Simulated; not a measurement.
# Fe2O6Dy2, PBE +U: a self-consistent calculation at fixed positions

Program: an electronic-structure code (development build), plane waves with its own PAW datasets. The cell is a known structure type with other elements put in, at an estimated volume. It was generated, and needn't be a real material.

## Input

Lengths are in Å, energies in eV and positions fractional. Keys for the starting density, mixing and convergence are left out.

```yaml
crystal:
  lattice:
    - [3.79971394, 3.79971394, 0.0]
    - [3.79971394, -3.79971394, 0.0]
    - [0.0, 0.0, 3.79971394]
  atoms:
    - { symbol: Fe, position: [0.0, 0.5, 0.5], spin: 4.0 }
    - { symbol: Fe, position: [0.5, 0.0, 0.5], spin: -4.0 }
    - { symbol: O, position: [0.0, 0.5, 0.0], spin: 0.0 }
    - { symbol: O, position: [0.5, 0.0, 0.0], spin: 0.0 }
    - { symbol: O, position: [0.25, 0.75, 0.5], spin: 0.0 }
    - { symbol: O, position: [0.75, 0.25, 0.5], spin: 0.0 }
    - { symbol: O, position: [0.25, 0.25, 0.5], spin: 0.0 }
    - { symbol: O, position: [0.75, 0.75, 0.5], spin: 0.0 }
    - { symbol: Dy, position: [0.0, 0.0, 0.0], spin: 5.0 }
    - { symbol: Dy, position: [0.5, 0.5, 0.0], spin: -5.0 }
  symmetry: { detect: false, time_reversal: true }
kpoints:
  mp_grid: { grid: [4, 4, 5], shift: [0.0, 0.0, 0.5] }
magnetization:
  spin_polarized: true
scf:
  occupations: { method: cold, width: 0.095 }
  lower_state_search: "off"
hamiltonian:
  pseudopotentials: { kind: paw }
  xc: pbe
  hubbard:
    projectors: all-electron-ortho-atomic
    sites:
      - { species: Dy, l: f, u_eff: 4.74 }
      - { species: Fe, l: d, u_eff: 5.48 }
basis:
  ecutwfc: 420
```

## Result

- Free energy: -33576.1653 eV per cell, -3357.6165 eV per atom (its zero depends on the PAW datasets)
- Energy extrapolated to zero smearing: -33576.1647 eV per cell
- Valence electrons: 108
- k-points at the start of the run: 42
- Spin: collinear
- Total spin moment of the cell: about 0.0 μB

Electrons near each atom are the smooth valence density's integral over a sphere (radii in Å: Fe 1.40, O 0.95, Dy 1.40). The spheres may overlap, only waves up to 11 Å⁻¹ are summed, and the values aren't ionic charges. The spin moments are the program's own, from other spheres that don't overlap.

| Atom | Electrons | Spin moment, μB |
|---|---|---|
| Fe 1 | 16.92 | 3.80 |
| Fe 2 | 16.92 | -3.80 |
| O 3 | 5.78 | 0.14 |
| O 4 | 5.78 | -0.14 |
| O 5 | 5.78 | 0.00 |
| O 6 | 5.78 | 0.00 |
| O 7 | 5.78 | 0.00 |
| O 8 | 5.78 | 0.00 |
| Dy 9 | 17.50 | 4.94 |
| Dy 10 | 17.50 | -4.94 |

Long-wave Fourier components of the smooth valence density, as the integral over the cell of the density times exp(-iG·r), in electrons:

| h k l | d, Å | Re | Im |
|---|---|---|---|
| 0 0 1 | 3.800 | -6.47 | 0.00 |
| 1 1 0 | 3.800 | -6.47 | 0.00 |
| 1 -1 0 | 3.800 | -6.47 | 0.00 |
| 0 2 0 | 2.687 | 35.5 | 0.00 |
| 1 1 1 | 2.687 | 35.5 | 0.00 |
| 1 1 -1 | 2.687 | 35.5 | 0.00 |
| 1 -1 1 | 2.687 | 35.5 | 0.00 |
| 1 -1 -1 | 2.687 | 35.5 | 0.00 |
| 2 0 0 | 2.687 | 35.5 | 0.00 |
| 0 2 1 | 2.194 | 21.5 | 0.00 |
| 0 2 -1 | 2.194 | 21.6 | 0.00 |
| 2 0 1 | 2.194 | 21.5 | 0.00 |
| 2 0 -1 | 2.194 | 21.5 | 0.00 |
| 0 0 2 | 1.900 | 48.8 | 0.00 |

This state isn't known to be the ground state. An open f shell has many self-consistent states, and a run often ends in a higher one.
